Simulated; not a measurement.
# Cl2Ag5S4Sb, r2SCAN: a self-consistent calculation at fixed positions

Program: an electronic-structure code (development build), plane waves with its own PAW datasets. The cell is a known structure type with other elements put in, then strained and with its atoms displaced. It was generated, and needn't be a real material.

## Input

Lengths are in Å, energies in eV and positions fractional. Keys for the starting density, mixing and convergence are left out.

```yaml
crystal:
  lattice:
    - [-7.361331, -0.115504, -0.151781]
    - [0.128201, -0.027274, 6.442116]
    - [0.150959, 5.543846, 3.196776]
  atoms:
    - { symbol: Cl, position: [0.488182, 0.294281, 0.616765] }
    - { symbol: Cl, position: [0.497931, 0.94351, 0.339802] }
    - { symbol: Ag, position: [0.818363, 0.71094, 0.34428] }
    - { symbol: Ag, position: [0.183956, 0.06566, 0.618143] }
    - { symbol: Ag, position: [0.228312, 0.687062, 0.366578] }
    - { symbol: Ag, position: [0.782284, 0.04501, 0.636074] }
    - { symbol: S, position: [0.998839, 0.160756, 0.244479] }
    - { symbol: S, position: [0.974808, 0.412234, 0.670274] }
    - { symbol: Ag, position: [0.519931, 0.486658, 0.981628] }
    - { symbol: S, position: [0.77592, 0.652277, 0.014811] }
    - { symbol: S, position: [0.256959, 0.656334, 0.993822] }
    - { symbol: Sb, position: [0.985083, 0.484943, 0.965192] }
kpoints:
  mp_grid: { grid: [3, 3, 3], shift: [0.5, 0.5, 0.0] }
magnetization:
  spin_polarized: false
scf:
  occupations: { method: fermi_dirac }
  lower_state_search: "off"
hamiltonian:
  pseudopotentials: { kind: paw }
  xc: r2scan
basis:
  ecutwfc: 500
```

## Result

- Free energy: -50308.1152 eV per cell, -4192.3429 eV per atom (its zero depends on the PAW datasets)
- Energy extrapolated to zero smearing: -50308.1152 eV per cell
- Valence electrons: 148
- k-points at the start of the run: 14
- Spin: not polarised

Electrons near each atom are the smooth valence density's integral over a sphere (radii in Å: Cl 1.28, Ag 1.40, S 1.32, Sb 1.40). The spheres may overlap, only waves up to 11 Å⁻¹ are summed, and the values aren't ionic charges.

| Atom | Electrons |
|---|---|
| Cl 1 | 6.20 |
| Cl 2 | 6.20 |
| Ag 3 | 18.15 |
| Ag 4 | 17.97 |
| Ag 5 | 17.99 |
| Ag 6 | 17.94 |
| S 7 | 5.87 |
| S 8 | 5.65 |
| Ag 9 | 18.23 |
| S 10 | 6.05 |
| S 11 | 5.59 |
| Sb 12 | 14.33 |

Long-wave Fourier components of the smooth valence density, as its integral over the cell times exp(-iG·r), in electrons:

| h k l | d, Å | Re | Im |
|---|---|---|---|
| 1 0 0 | 7.354 | 14.6 | 3.31 |
| 0 1 0 | 5.594 | -11.1 | 15.3 |
| 0 0 1 | 5.555 | -15.1 | 0.33 |
| 0 1 1 | 5.547 | -11.6 | 12.4 |
| 1 -1 -1 | 4.541 | 5.30 | -7.87 |
| 1 0 -1 | 4.502 | -8.82 | 5.25 |
| 1 -1 0 | 4.495 | 6.06 | -2.42 |
| 1 1 0 | 4.411 | 5.02 | 3.51 |
| 1 0 1 | 4.367 | -12.5 | 6.27 |
| 1 1 1 | 4.324 | 5.12 | -0.47 |
| 2 0 0 | 3.677 | -13.1 | 3.73 |
| 0 1 -1 | 3.224 | -66.3 | -16.9 |
| 0 2 1 | 3.219 | 13.5 | 48.3 |
| 0 1 2 | 3.197 | -63.6 | -33.8 |

This state isn't known to be the ground state.
